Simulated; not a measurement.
# Co3Y3Ge2Ni, PBE +U: a self-consistent calculation at fixed positions

Program: an electronic-structure code (development build), plane waves with its own PAW datasets. The cell is a known structure type with other elements put in, at an estimated volume. It was generated, and needn't be a real material.

## Input

Lengths are in Å, energies in eV and positions fractional. Keys for the starting density, mixing and convergence are left out.

```yaml
crystal:
  lattice:
    - [6.791625, 0.0, 0.0]
    - [0.0, 6.791625, 0.0]
    - [0.0, 0.0, 4.062894]
  atoms:
    - { symbol: Co, position: [0.2268, 0.0, 0.5], spin: 3.0 }
    - { symbol: Co, position: [0.7732, 0.7732, 0.5], spin: 3.0 }
    - { symbol: Co, position: [0.0, 0.2268, 0.5], spin: 3.0 }
    - { symbol: "Y", position: [0.5963, 0.0, 0.0] }
    - { symbol: "Y", position: [0.4037, 0.4037, 0.0] }
    - { symbol: "Y", position: [0.0, 0.5963, 0.0] }
    - { symbol: Ge, position: [0.33333, 0.66667, 0.5] }
    - { symbol: Ge, position: [0.66667, 0.33333, 0.5] }
    - { symbol: Ni, position: [0.0, 0.0, 0.0], spin: 2.0 }
kpoints:
  mp_grid: { grid: [3, 3, 5], shift: [0.5, 0.5, 0.0] }
magnetization:
  spin_polarized: true
  magnetic_field: 44.22
scf:
  occupations: { method: cold, width: 0.2546 }
hamiltonian:
  pseudopotentials: { kind: paw }
  xc: pbe
  hubbard:
    projectors: all-electron-ortho-atomic
    sites:
      - { species: Co, l: d, u_eff: 3.67 }
      - { species: Ni, l: d, u_eff: 6.39 }
basis:
  ecutwfc: 420
```

## Result

- Free energy: -41345.3206 eV per cell, -4593.9245 eV per atom (its zero depends on the PAW datasets)
- Energy extrapolated to zero smearing: -41345.3110 eV per cell
- Valence electrons: 130
- k-points at the start of the run: 23 (the crystal's symmetry wasn't imposed)
- Spin: collinear
- Total spin moment of the cell: about 6.3 μB

Electrons near each atom are the smooth valence density's integral over a sphere (radii in Å: Co 1.39, Y 1.40, Ge 1.40, Ni 1.38). The spheres may overlap, only waves up to 11 Å⁻¹ are summed, and the values aren't ionic charges. The spin moments are the program's own, from other spheres that don't overlap.

| Atom | Electrons | Spin moment, μB |
|---|---|---|
| Co 1 | 16.48 | 1.86 |
| Co 2 | 16.23 | 1.89 |
| Co 3 | 16.50 | 1.83 |
| Y 4 | 8.91 | -0.08 |
| Y 5 | 9.10 | -0.02 |
| Y 6 | 8.91 | -0.08 |
| Ge 7 | 13.05 | -0.01 |
| Ge 8 | 13.05 | -0.02 |
| Ni 9 | 17.47 | 0.96 |

Long-wave Fourier components of the smooth valence density, as its integral over the cell times exp(-iG·r), in electrons:

| h k l | d, Å | Re | Im |
|---|---|---|---|
| 0 1 0 | 6.792 | 18.6 | -0.01 |
| 1 0 0 | 6.792 | 18.6 | 0.01 |
| 1 1 0 | 4.802 | 19.8 | -8.88 |
| 1 -1 0 | 4.802 | 18.4 | 0.02 |
| 0 0 1 | 4.063 | -28.9 | 0.00 |
| 0 1 1 | 3.487 | 3.69 | 0.06 |
| 0 1 -1 | 3.487 | 3.69 | 0.06 |
| 1 0 1 | 3.487 | 3.68 | 0.06 |
| 1 0 -1 | 3.487 | 3.68 | 0.06 |
| 0 2 0 | 3.396 | 1.86 | 0.09 |
| 2 0 0 | 3.396 | 1.88 | 0.07 |
| 1 1 1 | 3.102 | -4.28 | 32.9 |
| 1 1 -1 | 3.102 | -4.28 | 32.9 |
| 1 -1 1 | 3.102 | 3.72 | 0.00 |

This state isn't known to be the ground state.
